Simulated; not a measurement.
# Mg2Mo2N4, r2SCAN: a self-consistent calculation at fixed positions

Program: an electronic-structure code (development build), plane waves with its own PAW datasets. The cell is a slab in vacuum. It was generated, and needn't be a real material.

## Input

Lengths are in Å, energies in eV and positions fractional. Keys for the starting density, mixing and convergence are left out.

```yaml
crystal:
  lattice:
    - [2.99268, 0.0, 0.0]
    - [-0.028624, 10.84951, 0.0]
    - [0.0, 0.0, 16.82517025]
  atoms:
    - { symbol: Mg, position: [0.926997, 0.99887, 0.45011157] }
    - { symbol: Mg, position: [0.905331, 0.496736, 0.44636479] }
    - { symbol: Mo, position: [0.428996, 0.756275, 0.49983175] }
    - { symbol: Mo, position: [0.906118, 0.256309, 0.55287411] }
    - { symbol: "N", position: [0.431519, 0.136665, 0.49898505] }
    - { symbol: "N", position: [0.923561, 0.639342, 0.55305956] }
    - { symbol: "N", position: [0.443359, 0.359237, 0.49842702] }
    - { symbol: "N", position: [0.907249, 0.860863, 0.55363521] }
kpoints:
  mp_grid: { grid: [6, 2, 1], shift: [0.5, 0.0, 0.0] }
magnetization:
  spin_polarized: false
scf:
  occupations: { method: fermi_dirac }
hamiltonian:
  pseudopotentials: { kind: paw }
  xc: r2scan
basis:
  ecutwfc: 500
```

## Result

- Free energy: -15320.5042 eV per cell, -1915.0630 eV per atom (its zero depends on the PAW datasets)
- Energy extrapolated to zero smearing: -15320.4167 eV per cell
- Valence electrons: 68
- k-points at the start of the run: 6
- Spin: not polarised

Electrons near each atom are the smooth valence density's integral over a sphere (radii in Å: Mg 1.40, Mo 1.40, N 1.02). The spheres may overlap, only waves up to 11 Å⁻¹ are summed, and the values aren't ionic charges.

| Atom | Electrons |
|---|---|
| Mg 1 | 8.91 |
| Mg 2 | 8.86 |
| Mo 3 | 12.64 |
| Mo 4 | 12.60 |
| N 5 | 4.69 |
| N 6 | 4.57 |
| N 7 | 4.78 |
| N 8 | 4.65 |

Long-wave Fourier components of the smooth valence density, as its integral over the cell times exp(-iG·r), in electrons:

| h k l | d, Å | Re | Im |
|---|---|---|---|
| 0 0 1 | 16.825 | -64.5 | 1.48 |
| 0 1 0 | 10.850 | 0.11 | 0.09 |
| 0 1 1 | 9.118 | 1.39 | -0.21 |
| 0 1 -1 | 9.118 | -1.81 | -0.33 |
| 0 0 2 | 8.413 | 54.8 | -2.48 |
| 0 1 2 | 6.648 | -2.26 | 0.70 |
| 0 1 -2 | 6.648 | 3.16 | 0.85 |
| 0 0 3 | 5.608 | -41.5 | 2.65 |
| 0 2 0 | 5.425 | -8.45 | 2.19 |
| 0 2 1 | 5.163 | 8.22 | -11.3 |
| 0 2 -1 | 5.163 | 8.44 | 7.12 |
| 0 1 3 | 4.982 | 2.37 | -1.45 |
| 0 1 -3 | 4.982 | -3.89 | -1.46 |
| 0 2 2 | 4.559 | -7.87 | 18.5 |

This state isn't known to be the ground state.
